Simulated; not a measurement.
# CdV3O, r2SCAN: a self-consistent calculation at fixed positions

Program: an electronic-structure code (development build), plane waves with its own PAW datasets. The cell is a crystal's, with a point defect. It was generated, and needn't be a real material.

## Input

Lengths are in Å, energies in eV and positions fractional. Keys for the starting density, mixing and convergence are left out.

```yaml
crystal:
  lattice:
    - [4.979062, 0.056311, -0.032697]
    - [0.056311, 5.012071, -0.008851]
    - [-0.032697, -0.008851, 5.038562]
  atoms:
    - { symbol: Cd, position: [0.981998, 0.052319, 0.011685] }
    - { symbol: V, position: [0.445889, 0.970859, 0.511418] }
    - { symbol: V, position: [0.060249, 0.430374, 0.564424] }
    - { symbol: V, position: [0.526966, 0.509332, 0.04415] }
    - { symbol: O, position: [0.53178, 0.477169, 0.448916] }
kpoints:
  mp_grid: { grid: [4, 4, 4], shift: [0.5, 0.0, 0.0] }
magnetization:
  spin_polarized: false
scf:
  occupations: { method: fermi_dirac }
  lower_state_search: "off"
hamiltonian:
  pseudopotentials: { kind: paw }
  xc: r2scan
basis:
  ecutwfc: 500
```

## Result

- Free energy: -17579.2093 eV per cell, -3515.8419 eV per atom (its zero depends on the PAW datasets)
- Energy extrapolated to zero smearing: -17579.0331 eV per cell
- Valence electrons: 65
- k-points at the start of the run: 32
- Spin: not polarised

Electrons near each atom are the smooth valence density's integral over a sphere (radii in Å: Cd 1.40, V 1.40, O 0.95). The spheres may overlap, only waves up to 11 Å⁻¹ are summed, and the values aren't ionic charges.

| Atom | Electrons |
|---|---|
| Cd 1 | 18.57 |
| V 2 | 11.43 |
| V 3 | 11.47 |
| V 4 | 11.58 |
| O 5 | 5.51 |

Long-wave Fourier components of the smooth valence density, as its integral over the cell times exp(-iG·r), in electrons:

| h k l | d, Å | Re | Im |
|---|---|---|---|
| 0 0 1 | 5.038 | 1.74 | -0.83 |
| 0 1 0 | 5.011 | 1.02 | -8.28 |
| 1 0 0 | 4.978 | 1.03 | -2.88 |
| 1 1 0 | 3.572 | 11.2 | -10.8 |
| 1 0 -1 | 3.564 | 8.86 | 2.83 |
| 0 1 -1 | 3.559 | 7.35 | -2.04 |
| 0 1 1 | 3.547 | 9.41 | -1.32 |
| 1 0 1 | 3.518 | 13.7 | 14.1 |
| 1 -1 0 | 3.493 | 11.8 | 8.90 |
| 1 1 -1 | 2.930 | 31.0 | 8.41 |
| 1 1 1 | 2.898 | 30.0 | -7.98 |
| 1 -1 -1 | 2.880 | 30.7 | 9.16 |
| 1 -1 1 | 2.861 | 25.5 | -4.95 |
| 0 0 2 | 2.519 | 32.9 | -9.43 |

This state isn't known to be the ground state.
